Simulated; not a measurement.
# Mn2As2Sr2, r2SCAN: a self-consistent calculation at fixed positions

Program: an electronic-structure code (development build), plane waves with its own PAW datasets. The cell is a known structure type with other elements put in, at an estimated volume. It was generated, and needn't be a real material.

## Input

Lengths are in Å, energies in eV and positions fractional. Keys for the starting density, mixing and convergence are left out.

```yaml
crystal:
  lattice:
    - [4.859816, 0.0, 0.0]
    - [0.0, 4.859816, 0.0]
    - [0.0, 0.0, 7.044054]
  atoms:
    - { symbol: Mn, position: [0.0, 0.0, 0.0] }
    - { symbol: Mn, position: [0.5, 0.5, 0.0] }
    - { symbol: As, position: [0.0, 0.5, 0.758] }
    - { symbol: As, position: [0.5, 0.0, 0.242] }
    - { symbol: Sr, position: [0.0, 0.0, 0.5] }
    - { symbol: Sr, position: [0.5, 0.5, 0.5] }
kpoints:
  mp_grid: { grid: [4, 4, 3], shift: [0.0, 0.0, 0.5] }
magnetization:
  spin_polarized: false
scf:
  occupations: { method: fermi_dirac, width: 0.046 }
  lower_state_search: "off"
hamiltonian:
  pseudopotentials: { kind: paw }
  xc: r2scan
basis:
  ecutwfc: 500
```

## Result

- Free energy: -24642.0583 eV per cell, -4107.0097 eV per atom (its zero depends on the PAW datasets)
- Energy extrapolated to zero smearing: -24642.0071 eV per cell
- Valence electrons: 80
- k-points at the start of the run: 12
- Spin: not polarised

Electrons near each atom are the smooth valence density's integral over a sphere (radii in Å: Mn 1.40, As 1.40, Sr 1.40). The spheres may overlap, only waves up to 11 Å⁻¹ are summed, and the values aren't ionic charges.

| Atom | Electrons |
|---|---|
| Mn 1 | 13.78 |
| Mn 2 | 13.78 |
| As 3 | 14.04 |
| As 4 | 14.04 |
| Sr 5 | 8.12 |
| Sr 6 | 8.12 |

Long-wave Fourier components of the smooth valence density, as its integral over the cell times exp(-iG·r), in electrons:

| h k l | d, Å | Re | Im |
|---|---|---|---|
| 0 0 1 | 7.044 | 12.6 | 0.00 |
| 0 1 1 | 4.000 | 0.00 | -23.7 |
| 0 1 -1 | 4.000 | 0.00 | 23.7 |
| 1 0 1 | 4.000 | 0.00 | 23.7 |
| 1 0 -1 | 4.000 | 0.00 | -23.7 |
| 0 0 2 | 3.522 | 11.2 | 0.00 |
| 1 1 0 | 3.436 | 11.0 | 0.00 |
| 1 -1 0 | 3.436 | 11.0 | 0.00 |
| 1 1 1 | 3.088 | 10.5 | 0.00 |
| 1 1 -1 | 3.088 | 10.5 | 0.00 |
| 1 -1 1 | 3.088 | 10.5 | 0.00 |
| 1 -1 -1 | 3.088 | 10.5 | 0.00 |
| 0 1 2 | 2.852 | 0.00 | -1.65 |
| 0 1 -2 | 2.852 | 0.00 | 1.65 |

This state isn't known to be the ground state.
